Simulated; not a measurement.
# In5AgSe8, a composed functional: a self-consistent calculation at fixed positions

Program: an electronic-structure code (development build), plane waves with its own PAW datasets. The cell is a slab in vacuum. It was generated, and needn't be a real material.

## Input

Lengths are in Å, energies in eV and positions fractional. Keys for the starting density, mixing and convergence are left out.

```yaml
crystal:
  lattice:
    - [5.702297, 0.0, 0.0]
    - [0.206529, -13.362683, 0.0]
    - [0.0, 0.0, 17.466391]
  atoms:
    - { symbol: In, position: [0.989996, 0.166741, 0.135569] }
    - { symbol: In, position: [0.522542, 0.658325, 0.150577] }
    - { symbol: In, position: [0.062654, 0.584097, 0.295534] }
    - { symbol: In, position: [0.487574, 0.268378, 0.008609] }
    - { symbol: Ag, position: [0.951676, 0.454241, 0.067376] }
    - { symbol: In, position: [0.525962, 0.938474, 0.066413] }
    - { symbol: Se, position: [0.234239, 0.104833, 0.017401] }
    - { symbol: Se, position: [0.148928, 0.798436, 0.120275] }
    - { symbol: Se, position: [0.850679, 0.996213, 0.185948] }
    - { symbol: Se, position: [0.861865, 0.736142, 0.239757] }
    - { symbol: Se, position: [0.758295, 0.572039, 0.014085] }
    - { symbol: Se, position: [0.676801, 0.310926, 0.116697] }
    - { symbol: Se, position: [0.296801, 0.478999, 0.197203] }
    - { symbol: Se, position: [0.315068, 0.197952, 0.259975] }
kpoints:
  mp_grid: { grid: [3, 2, 1], shift: [0.0, 0.0, 0.0] }
magnetization:
  spin_polarized: false
scf:
  occupations: { method: fermi_dirac, width: 0.0737 }
  lower_state_search: "off"
hamiltonian:
  pseudopotentials: { kind: paw }
  xc: { exchange: rpw86, correlation: none }
basis:
  ecutwfc: 420
```

## Result

- Free energy: -79100.3346 eV per cell, -5650.0239 eV per atom (its zero depends on the PAW datasets)
- Energy extrapolated to zero smearing: -79100.2078 eV per cell
- Valence electrons: 212
- k-points at the start of the run: 4
- Spin: not polarised

Electrons near each atom are the smooth valence density's integral over a sphere (radii in Å: In 1.40, Ag 1.40, Se 1.40). The spheres may overlap, only waves up to 11 Å⁻¹ are summed, and the values aren't ionic charges.

| Atom | Electrons |
|---|---|
| In 1 | 11.44 |
| In 2 | 11.28 |
| In 3 | 11.41 |
| In 4 | 11.55 |
| Ag 5 | 18.26 |
| In 6 | 11.23 |
| Se 7 | 14.93 |
| Se 8 | 14.69 |
| Se 9 | 14.78 |
| Se 10 | 14.88 |
| Se 11 | 15.11 |
| Se 12 | 15.13 |
| Se 13 | 14.84 |
| Se 14 | 14.58 |

Long-wave Fourier components of the smooth valence density, as its integral over the cell times exp(-iG·r), in electrons:

| h k l | d, Å | Re | Im |
|---|---|---|---|
| 0 0 1 | 17.466 | 119 | -131 |
| 0 1 0 | 13.363 | -18.0 | -10.2 |
| 0 1 1 | 10.613 | -1.50 | -5.65 |
| 0 1 -1 | 10.613 | -10.4 | -27.1 |
| 0 0 2 | 8.733 | -4.02 | -96.5 |
| 0 1 2 | 7.310 | -3.21 | -20.9 |
| 0 1 -2 | 7.310 | 3.23 | -20.4 |
| 0 2 0 | 6.681 | -0.06 | -24.3 |
| 0 2 1 | 6.240 | -6.86 | 5.51 |
| 0 2 -1 | 6.240 | 22.7 | -8.61 |
| 0 0 3 | 5.822 | -7.62 | -20.0 |
| 1 0 0 | 5.702 | 16.7 | 0.81 |
| 1 0 1 | 5.420 | -4.83 | -9.08 |
| 1 0 -1 | 5.420 | 2.39 | 29.7 |

This state isn't known to be the ground state.
